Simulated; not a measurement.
# NiO2H2, PBE: a self-consistent calculation at fixed positions

Program: an electronic-structure code (development build), plane waves with its own PAW datasets. The cell matches entry 1548811 of the Crystallography Open Database, at 1.025 times its volume per atom.

## Input

Lengths are in Å, energies in eV and positions fractional. Keys for the starting density, mixing and convergence are left out.

```yaml
crystal:
  lattice:
    - [3.152374, 0.0, 0.0]
    - [-1.576187, 2.730038, 0.0]
    - [0.0, 0.0, 4.643672]
  atoms:
    - { symbol: Ni, position: [0.0, 0.0, 0.0] }
    - { symbol: O, position: [0.3333, 0.6667, 0.2153] }
    - { symbol: O, position: [0.6667, 0.3333, 0.7847] }
    - { symbol: H, position: [0.3333, 0.6667, 0.4537] }
    - { symbol: H, position: [0.6667, 0.3333, 0.5463] }
kpoints:
  mp_grid: { grid: [7, 7, 4], shift: [0.0, 0.0, 0.0] }
magnetization:
  spin_polarized: false
scf:
  occupations: { method: fermi_dirac }
  lower_state_search: "off"
hamiltonian:
  pseudopotentials: { kind: paw }
  xc: pbe
basis:
  ecutwfc: 420
```

## Result

- Free energy: -7004.2950 eV per cell, -1400.8590 eV per atom (its zero depends on the PAW datasets)
- Energy extrapolated to zero smearing: -7004.2303 eV per cell
- Valence electrons: 32
- k-points at the start of the run: 60
- Spin: not polarised

Electrons near each atom are the smooth valence density's integral over a sphere (radii in Å: Ni 1.38, O 0.95, H 0.66). The spheres may overlap, only waves up to 11 Å⁻¹ are summed, and the values aren't ionic charges.

| Atom | Electrons |
|---|---|
| Ni 1 | 17.71 |
| O 2 | 5.70 |
| O 3 | 5.70 |
| H 4 | 0.77 |
| H 5 | 0.77 |

Long-wave Fourier components of the smooth valence density, as its integral over the cell times exp(-iG·r), in electrons:

| h k l | d, Å | Re | Im |
|---|---|---|---|
| 0 0 1 | 4.644 | 16.6 | 0.00 |
| 0 1 0 | 2.730 | 8.32 | 0.00 |
| 1 0 0 | 2.730 | 8.32 | 0.00 |
| 1 -1 0 | 2.730 | 8.32 | 0.00 |
| 0 1 1 | 2.353 | 17.8 | 0.00 |
| 0 1 -1 | 2.353 | 5.08 | 0.00 |
| 1 0 1 | 2.353 | 5.08 | 0.00 |
| 1 0 -1 | 2.353 | 17.8 | 0.00 |
| 1 -1 1 | 2.353 | 17.8 | 0.00 |
| 1 -1 -1 | 2.353 | 5.09 | 0.00 |
| 0 0 2 | 2.322 | 5.75 | 0.00 |
| 0 1 2 | 1.769 | 13.0 | 0.00 |
| 0 1 -2 | 1.769 | 9.95 | 0.00 |
| 1 0 2 | 1.769 | 9.95 | 0.00 |

This state isn't known to be the ground state.
